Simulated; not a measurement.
# Fe2B2Sm, r2SCAN: a self-consistent calculation at fixed positions

Program: an electronic-structure code (development build), plane waves with its own PAW datasets. The cell is a known structure type with other elements put in, then strained and with its atoms displaced. It was generated, and needn't be a real material.

## Input

Lengths are in Å, energies in eV and positions fractional. Keys for the starting density, mixing and convergence are left out.

```yaml
crystal:
  lattice:
    - [0.088225, 3.684052, -0.106854]
    - [3.506617, 0.088225, -0.039438]
    - [1.849949, 2.028458, -4.881014]
  atoms:
    - { symbol: Fe, position: [0.809832, 0.219722, 0.524049] }
    - { symbol: Fe, position: [0.26861, 0.771613, 0.510719] }
    - { symbol: B, position: [0.373268, 0.3817, 0.238902] }
    - { symbol: B, position: [0.64245, 0.715873, 0.759544] }
    - { symbol: Sm, position: [0.975269, 0.960555, 0.992842] }
kpoints:
  mp_grid: { grid: [5, 6, 4], shift: [0.0, 0.0, 0.5] }
magnetization:
  spin_polarized: false
scf:
  occupations: { method: fermi_dirac, width: 0.0444 }
  lower_state_search: standard
hamiltonian:
  pseudopotentials: { kind: paw }
  xc: r2scan
basis:
  ecutwfc: 500
```

## Result

- Free energy: -17536.3932 eV per cell, -3507.2786 eV per atom (its zero depends on the PAW datasets)
- Energy extrapolated to zero smearing: -17536.3596 eV per cell
- Valence electrons: 54
- k-points at the start of the run: 60
- Spin: not polarised

Electrons near each atom are the smooth valence density's integral over a sphere (radii in Å: Fe 1.40, B 1.15, Sm 1.40). The spheres may overlap, only waves up to 11 Å⁻¹ are summed, and the values aren't ionic charges.

| Atom | Electrons |
|---|---|
| Fe 1 | 16.50 |
| Fe 2 | 16.20 |
| B 3 | 2.80 |
| B 4 | 3.19 |
| Sm 5 | 13.90 |

Long-wave Fourier components of the smooth valence density, as its integral over the cell times exp(-iG·r), in electrons:

| h k l | d, Å | Re | Im |
|---|---|---|---|
| 0 0 1 | 4.801 | -15.2 | 3.61 |
| 1 0 1 | 3.501 | 3.01 | 3.61 |
| 1 0 0 | 3.369 | 10.4 | 0.86 |
| 0 1 1 | 3.312 | 3.37 | 3.91 |
| 0 1 0 | 3.270 | 11.6 | 2.93 |
| 1 1 1 | 2.599 | -11.3 | 9.23 |
| 1 0 2 | 2.486 | 11.8 | -0.31 |
| 1 -1 0 | 2.477 | -9.90 | 5.14 |
| 0 0 2 | 2.401 | 23.9 | -3.69 |
| 0 1 2 | 2.387 | 8.42 | 1.67 |
| 1 0 -1 | 2.348 | 5.93 | 0.91 |
| 1 1 2 | 2.341 | 23.9 | -5.39 |
| 0 1 -1 | 2.340 | 3.70 | 0.30 |
| 1 1 0 | 2.234 | 23.1 | -1.47 |

This state isn't known to be the ground state.
